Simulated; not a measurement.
# F8Sc4Mn2, r2SCAN: a self-consistent calculation at fixed positions

Program: an electronic-structure code (development build), plane waves with its own PAW datasets. The cell is a known structure type with other elements put in, at an estimated volume. It was generated, and needn't be a real material.

## Input

Lengths are in Å, energies in eV and positions fractional. Keys for the starting density, mixing and convergence are left out.

```yaml
crystal:
  lattice:
    - [0.0, 4.772747, 4.772747]
    - [4.772747, 0.0, 4.772747]
    - [4.772747, 4.772747, 0.0]
  atoms:
    - { symbol: F, position: [0.25737, 0.25737, 0.25737] }
    - { symbol: F, position: [0.27211, 0.74263, 0.74263] }
    - { symbol: F, position: [0.25737, 0.25737, 0.72789] }
    - { symbol: F, position: [0.74263, 0.27211, 0.74263] }
    - { symbol: F, position: [0.72789, 0.25737, 0.25737] }
    - { symbol: F, position: [0.74263, 0.74263, 0.74263] }
    - { symbol: F, position: [0.25737, 0.72789, 0.25737] }
    - { symbol: F, position: [0.74263, 0.74263, 0.27211] }
    - { symbol: Sc, position: [0.5, 0.5, 0.5] }
    - { symbol: Sc, position: [0.0, 0.5, 0.5] }
    - { symbol: Sc, position: [0.5, 0.5, 0.0] }
    - { symbol: Sc, position: [0.5, 0.0, 0.5] }
    - { symbol: Mn, position: [0.125, 0.125, 0.125] }
    - { symbol: Mn, position: [0.875, 0.875, 0.875] }
kpoints:
  mp_grid: { grid: [3, 3, 3], shift: [0.0, 0.0, 0.0] }
magnetization:
  spin_polarized: false
scf:
  occupations: { method: tetrahedron }
  lower_state_search: "off"
hamiltonian:
  pseudopotentials: { kind: paw }
  xc: r2scan
basis:
  ecutwfc: 500
```

## Result

- Free energy: -22850.0957 eV per cell, -1632.1497 eV per atom (its zero depends on the PAW datasets)
- Valence electrons: 130
- k-points at the start of the run: 4
- Spin: not polarised

Electrons near each atom are the smooth valence density's integral over a sphere (radii in Å: F 0.96, Sc 1.40, Mn 1.40). The spheres may overlap, only waves up to 11 Å⁻¹ are summed, and the values aren't ionic charges.

| Atom | Electrons |
|---|---|
| F 1 | 6.73 |
| F 2 | 6.73 |
| F 3 | 6.73 |
| F 4 | 6.73 |
| F 5 | 6.73 |
| F 6 | 6.73 |
| F 7 | 6.73 |
| F 8 | 6.73 |
| Sc 9 | 9.45 |
| Sc 10 | 9.45 |
| Sc 11 | 9.45 |
| Sc 12 | 9.45 |
| Mn 13 | 14.02 |
| Mn 14 | 14.02 |

Long-wave Fourier components of the smooth valence density, as its integral over the cell times exp(-iG·r), in electrons:

| h k l | d, Å | Re | Im |
|---|---|---|---|
| 0 0 1 | 5.511 | -2.63 | 0.00 |
| 0 1 0 | 5.511 | -2.63 | 0.00 |
| 1 0 0 | 5.511 | -2.63 | 0.00 |
| 1 1 1 | 5.511 | 2.63 | 0.00 |
| 0 1 -1 | 3.375 | 22.7 | 0.00 |
| 1 0 -1 | 3.375 | 22.7 | 0.00 |
| 1 1 2 | 3.375 | -22.7 | 0.00 |
| 1 2 1 | 3.375 | -22.7 | 0.00 |
| 1 -1 0 | 3.375 | 22.7 | 0.00 |
| 2 1 1 | 3.375 | -22.7 | 0.00 |
| 0 1 2 | 2.878 | -25.4 | 0.00 |
| 0 2 1 | 2.878 | -25.4 | 0.00 |
| 1 0 2 | 2.878 | -25.4 | 0.00 |
| 1 1 -1 | 2.878 | 25.4 | 0.00 |

This state isn't known to be the ground state.
